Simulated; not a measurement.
# P6Sr6, a composed functional: a self-consistent calculation at fixed positions

Program: an electronic-structure code (development build), plane waves with its own PAW datasets. The cell is disordered. It was generated, and needn't be a real material.

## Input

Lengths are in Å, energies in eV and positions fractional. Keys for the starting density, mixing and convergence are left out.

```yaml
crystal:
  lattice:
    - [7.233195, 0.432677, 0.663402]
    - [-0.088401, 6.954594, -0.867004]
    - [-0.70559, 0.079482, 6.794542]
  atoms:
    - { symbol: P, position: [0.351695, 0.203513, 0.283608] }
    - { symbol: P, position: [0.079482, 0.390687, 0.394805] }
    - { symbol: P, position: [0.923444, 0.618526, 0.197346] }
    - { symbol: P, position: [0.260153, 0.89791, 0.102796] }
    - { symbol: P, position: [0.749418, 0.339346, 0.408541] }
    - { symbol: P, position: [0.248951, 0.289935, 0.827743] }
    - { symbol: Sr, position: [0.420211, 0.565041, 0.58115] }
    - { symbol: Sr, position: [0.541124, 0.4937, 0.073858] }
    - { symbol: Sr, position: [0.654263, 0.924594, 0.365068] }
    - { symbol: Sr, position: [0.900779, 0.588464, 0.756941] }
    - { symbol: Sr, position: [0.920172, 0.155221, 0.030149] }
    - { symbol: Sr, position: [0.112757, 0.965836, 0.545752] }
kpoints:
  mp_grid: { grid: [3, 3, 3], shift: [0.0, 0.5, 0.0] }
magnetization:
  spin_polarized: false
scf:
  occupations: { method: fermi_dirac, width: 0.0265 }
  lower_state_search: "off"
hamiltonian:
  pseudopotentials: { kind: paw }
  xc:
    exchange: { pbe: { weight: 1.0, kappa: 0.846, mu: 0.1333 } }
    correlation: lyp
basis:
  ecutwfc: 420
```

## Result

- Free energy: -25391.3221 eV per cell, -2115.9435 eV per atom (its zero depends on the PAW datasets)
- Energy extrapolated to zero smearing: -25391.3121 eV per cell
- Valence electrons: 90
- k-points at the start of the run: 14
- Spin: not polarised

Electrons near each atom are the smooth valence density's integral over a sphere (radii in Å: P 1.39, Sr 1.40). The spheres may overlap, only waves up to 11 Å⁻¹ are summed, and the values aren't ionic charges.

| Atom | Electrons |
|---|---|
| P 1 | 4.41 |
| P 2 | 4.51 |
| P 3 | 4.37 |
| P 4 | 4.19 |
| P 5 | 4.46 |
| P 6 | 4.29 |
| Sr 7 | 8.12 |
| Sr 8 | 8.14 |
| Sr 9 | 8.11 |
| Sr 10 | 8.11 |
| Sr 11 | 8.10 |
| Sr 12 | 8.07 |

Long-wave Fourier components of the smooth valence density, as its integral over the cell times exp(-iG·r), in electrons:

| h k l | d, Å | Re | Im |
|---|---|---|---|
| 1 0 0 | 7.272 | 5.02 | 0.67 |
| 0 1 0 | 6.962 | -7.91 | -3.06 |
| 0 0 1 | 6.790 | -5.62 | -8.39 |
| 0 1 -1 | 5.152 | 0.56 | 1.92 |
| 1 1 0 | 5.117 | 4.40 | -7.14 |
| 1 0 -1 | 4.981 | -3.40 | -3.03 |
| 1 -1 0 | 4.945 | 10.3 | -1.27 |
| 1 0 1 | 4.944 | 7.58 | 10.0 |
| 0 1 1 | 4.614 | -6.96 | -13.3 |
| 1 1 -1 | 4.267 | 2.92 | -4.42 |
| 1 -1 1 | 4.144 | 4.93 | 1.51 |
| 1 1 1 | 3.927 | 3.47 | -2.97 |
| 1 -1 -1 | 3.865 | -1.94 | -5.01 |
| 2 0 0 | 3.636 | 5.96 | 3.91 |

This state isn't known to be the ground state.
